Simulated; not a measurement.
# SmNi2Si2, r2SCAN: a self-consistent calculation at fixed positions

Program: an electronic-structure code (development build), plane waves with its own PAW datasets. The cell matches entry 1537817 of the Crystallography Open Database, at 0.989 times its volume per atom.

## Input

Lengths are in Å, energies in eV and positions fractional. Keys for the starting density, mixing and convergence are left out.

```yaml
crystal:
  lattice:
    - [-1.99101463, 1.99101463, 4.7705647]
    - [1.99101463, -1.99101463, 4.7705647]
    - [1.99101463, 1.99101463, -4.7705647]
  atoms:
    - { symbol: Sm, position: [0.0, 0.0, 0.0], spin: 5.0 }
    - { symbol: Ni, position: [0.75, 0.25, 0.5], spin: 2.0 }
    - { symbol: Ni, position: [0.25, 0.75, 0.5], spin: 2.0 }
    - { symbol: Si, position: [0.368, 0.368, 0.0] }
    - { symbol: Si, position: [0.632, 0.632, 0.0] }
kpoints:
  mp_grid: { grid: [5, 5, 6], shift: [0.5, 0.5, 0.5] }
magnetization:
  spin_polarized: true
scf:
  occupations: { method: gaussian, width: 0.0126 }
hamiltonian:
  pseudopotentials: { kind: paw }
  xc: r2scan
basis:
  ecutwfc: 500
```

## Result

- Free energy: -21230.5760 eV per cell, -4246.1152 eV per atom (its zero depends on the PAW datasets)
- Energy extrapolated to zero smearing: -21230.5760 eV per cell
- Valence electrons: 60
- k-points at the start of the run: 75 (the crystal's symmetry wasn't imposed)
- Spin: collinear
- Total spin moment of the cell: about 5.9 μB

Electrons near each atom are the smooth valence density's integral over a sphere (radii in Å: Sm 1.40, Ni 1.38, Si 1.40). The spheres may overlap, only waves up to 11 Å⁻¹ are summed, and the values aren't ionic charges. The spin moments are the program's own, from other spheres that don't overlap.

| Atom | Electrons | Spin moment, μB |
|---|---|---|
| Sm 1 | 13.78 | 5.40 |
| Ni 2 | 18.07 | 0.13 |
| Ni 3 | 18.07 | 0.13 |
| Si 4 | 3.77 | 0.00 |
| Si 5 | 3.77 | 0.00 |

Long-wave Fourier components of the smooth valence density, as its integral over the cell times exp(-iG·r), in electrons:

| h k l | d, Å | Re | Im |
|---|---|---|---|
| 1 1 -1 | 4.771 | -20.3 | 0.00 |
| 1 0 -1 | 3.675 | 7.98 | 0.00 |
| 0 1 0 | 3.675 | 7.98 | 0.00 |
| 0 1 -1 | 3.675 | 7.98 | 0.00 |
| 1 0 0 | 3.675 | 7.98 | 0.00 |
| 0 0 1 | 2.816 | -16.6 | 0.00 |
| 1 -1 0 | 2.816 | -16.6 | 0.00 |
| 1 2 -2 | 2.485 | 7.87 | 0.00 |
| 1 2 -1 | 2.485 | 7.87 | 0.00 |
| 2 1 -2 | 2.485 | 7.87 | 0.00 |
| 2 1 -1 | 2.485 | 7.87 | 0.00 |
| 1 1 -2 | 2.425 | 30.9 | 0.00 |
| 2 0 -1 | 2.425 | 30.9 | 0.00 |
| 0 2 -1 | 2.425 | 30.9 | 0.00 |

This state isn't known to be the ground state. An open f shell has many self-consistent states, and a run often ends in a higher one.
